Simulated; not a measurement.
# Ti2N2Br2S6PdTa2, a composed functional: a self-consistent calculation at fixed positions

Program: an electronic-structure code (development build), plane waves with its own PAW datasets. The cell is a stack of two films. It was generated, and needn't be a real material.

## Input

Lengths are in Å, energies in eV and positions fractional. Keys for the starting density, mixing and convergence are left out.

```yaml
crystal:
  lattice:
    - [3.607345, 0.034818, 0.128685]
    - [0.735363, -8.94049, 0.184938]
    - [0.347808, -0.173556, 9.831539]
  atoms:
    - { symbol: Ti, position: [0.462539, 0.50201, 0.272736] }
    - { symbol: Ti, position: [0.01217, 0.330966, 0.084018] }
    - { symbol: "N", position: [0.520174, 0.371993, 0.103629] }
    - { symbol: "N", position: [0.984406, 0.452234, 0.267816] }
    - { symbol: Br, position: [0.463877, 0.739763, 0.101502] }
    - { symbol: Br, position: [0.977841, 0.073446, 0.256152] }
    - { symbol: S, position: [0.334982, 0.083695, 0.554029] }
    - { symbol: S, position: [0.078715, 0.510496, 0.787063] }
    - { symbol: Pd, position: [0.21158, 0.283872, 0.665874] }
    - { symbol: S, position: [0.159257, 0.438737, 0.475808] }
    - { symbol: S, position: [0.308086, 0.131763, 0.833938] }
    - { symbol: Ta, position: [0.557841, 0.571976, 0.625708] }
    - { symbol: Ta, position: [0.905768, 0.967901, 0.706958] }
    - { symbol: S, position: [0.495583, 0.801757, 0.796848] }
    - { symbol: S, position: [0.003109, 0.777566, 0.546516] }
kpoints:
  mp_grid: { grid: [5, 2, 2], shift: [0.0, 0.0, 0.5] }
magnetization:
  spin_polarized: false
scf:
  occupations: { method: fermi_dirac }
  lower_state_search: "off"
hamiltonian:
  pseudopotentials: { kind: paw }
  xc: { exchange: { pbe: 0.41, rpbe: 0.59 }, correlation: pbe }
basis:
  ecutwfc: 420
```

## Result

- Free energy: -43637.1319 eV per cell, -2909.1421 eV per atom (its zero depends on the PAW datasets)
- Energy extrapolated to zero smearing: -43637.0380 eV per cell
- Valence electrons: 128
- k-points at the start of the run: 10
- Spin: not polarised

Electrons near each atom are the smooth valence density's integral over a sphere (radii in Å: Ti 1.40, N 1.02, Br 1.40, S 1.32, Pd 1.40, Ta 1.40). The spheres may overlap, only waves up to 11 Å⁻¹ are summed, and the values aren't ionic charges.

| Atom | Electrons |
|---|---|
| Ti 1 | 11.77 |
| Ti 2 | 11.43 |
| N 3 | 5.02 |
| N 4 | 5.01 |
| Br 5 | 6.00 |
| Br 6 | 5.95 |
| S 7 | 5.60 |
| S 8 | 5.49 |
| Pd 9 | 17.90 |
| S 10 | 5.63 |
| S 11 | 5.54 |
| Ta 12 | 11.09 |
| Ta 13 | 11.31 |
| S 14 | 5.46 |
| S 15 | 5.42 |

Long-wave Fourier components of the smooth valence density, as its integral over the cell times exp(-iG·r), in electrons:

| h k l | d, Å | Re | Im |
|---|---|---|---|
| 0 0 1 | 9.808 | -14.2 | 18.0 |
| 0 1 0 | 8.943 | -21.1 | -17.9 |
| 0 1 1 | 6.730 | -0.49 | 14.3 |
| 0 1 -1 | 6.493 | 2.30 | -18.9 |
| 0 0 2 | 4.904 | -25.6 | -37.0 |
| 0 2 0 | 4.471 | 8.25 | 10.8 |
| 0 1 2 | 4.367 | -10.2 | 11.3 |
| 0 1 -2 | 4.236 | 11.0 | -4.05 |
| 0 2 1 | 4.125 | -6.11 | -1.69 |
| 0 2 -1 | 4.014 | -13.6 | 17.5 |
| 1 0 0 | 3.592 | 4.30 | -18.2 |
| 1 0 1 | 3.449 | 7.12 | 9.37 |
| 1 1 0 | 3.417 | -6.42 | -7.78 |
| 0 2 2 | 3.365 | -6.34 | 14.2 |

This state isn't known to be the ground state.
